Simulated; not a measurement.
# Tl4Ca2S8, r2SCAN: a self-consistent calculation at fixed positions

Program: an electronic-structure code (development build), plane waves with its own PAW datasets. The cell is a known structure type with other elements put in, at an estimated volume. It was generated, and needn't be a real material.

## Input

Lengths are in Å, energies in eV and positions fractional. Keys for the starting density, mixing and convergence are left out.

```yaml
crystal:
  lattice:
    - [3.734942, 0.0, 0.0]
    - [1.867471, -6.189524, 0.0]
    - [0.0, 0.0, -11.769194]
  atoms:
    - { symbol: Tl, position: [0.3652, 0.2696, 0.9275] }
    - { symbol: Tl, position: [0.6348, 0.7304, 0.4275] }
    - { symbol: Tl, position: [0.6348, 0.7304, 0.0725] }
    - { symbol: Tl, position: [0.3652, 0.2696, 0.5725] }
    - { symbol: Ca, position: [0.1076, 0.7848, 0.75] }
    - { symbol: Ca, position: [0.8924, 0.2152, 0.25] }
    - { symbol: S, position: [0.287, 0.426, 0.372] }
    - { symbol: S, position: [0.713, 0.574, 0.872] }
    - { symbol: S, position: [0.713, 0.574, 0.628] }
    - { symbol: S, position: [0.287, 0.426, 0.128] }
    - { symbol: S, position: [0.0, 0.0, 0.0] }
    - { symbol: S, position: [0.0, 0.0, 0.5] }
    - { symbol: S, position: [0.461, 0.078, 0.75] }
    - { symbol: S, position: [0.539, 0.922, 0.25] }
kpoints:
  mp_grid: { grid: [5, 3, 2], shift: [0.0, 0.5, 0.0] }
magnetization:
  spin_polarized: false
scf:
  occupations: { method: fermi_dirac }
  lower_state_search: "off"
hamiltonian:
  pseudopotentials: { kind: paw }
  xc: r2scan
basis:
  ecutwfc: 500
```

## Result

- Free energy: -56732.5571 eV per cell, -4052.3255 eV per atom (its zero depends on the PAW datasets)
- Energy extrapolated to zero smearing: -56732.5392 eV per cell
- Valence electrons: 120
- k-points at the start of the run: 16
- Spin: not polarised

Electrons near each atom are the smooth valence density's integral over a sphere (radii in Å: Tl 1.40, Ca 1.40, S 1.32). The spheres may overlap, only waves up to 11 Å⁻¹ are summed, and the values aren't ionic charges.

| Atom | Electrons |
|---|---|
| Tl 1 | 11.38 |
| Tl 2 | 11.38 |
| Tl 3 | 11.38 |
| Tl 4 | 11.38 |
| Ca 5 | 8.67 |
| Ca 6 | 8.67 |
| S 7 | 5.44 |
| S 8 | 5.44 |
| S 9 | 5.44 |
| S 10 | 5.44 |
| S 11 | 5.45 |
| S 12 | 5.45 |
| S 13 | 5.56 |
| S 14 | 5.56 |

Long-wave Fourier components of the smooth valence density, as its integral over the cell times exp(-iG·r), in electrons:

| h k l | d, Å | Re | Im |
|---|---|---|---|
| 0 1 0 | 6.189 | -0.68 | 0.00 |
| 0 0 2 | 5.885 | 9.00 | 0.00 |
| 0 1 1 | 5.478 | 0.78 | 0.00 |
| 0 1 -1 | 5.478 | -0.78 | 0.00 |
| 0 1 2 | 4.265 | -4.45 | 0.00 |
| 0 1 -2 | 4.265 | -4.45 | 0.00 |
| 1 0 0 | 3.576 | -14.2 | 0.00 |
| 1 1 0 | 3.576 | -14.2 | 0.00 |
| 1 0 1 | 3.421 | 10.5 | 0.00 |
| 1 0 -1 | 3.421 | -10.5 | 0.00 |
| 1 1 1 | 3.421 | -10.5 | 0.00 |
| 1 1 -1 | 3.421 | 10.5 | 0.00 |
| 0 1 3 | 3.313 | 34.6 | 0.00 |
| 0 1 -3 | 3.313 | -34.6 | 0.00 |

This state isn't known to be the ground state.
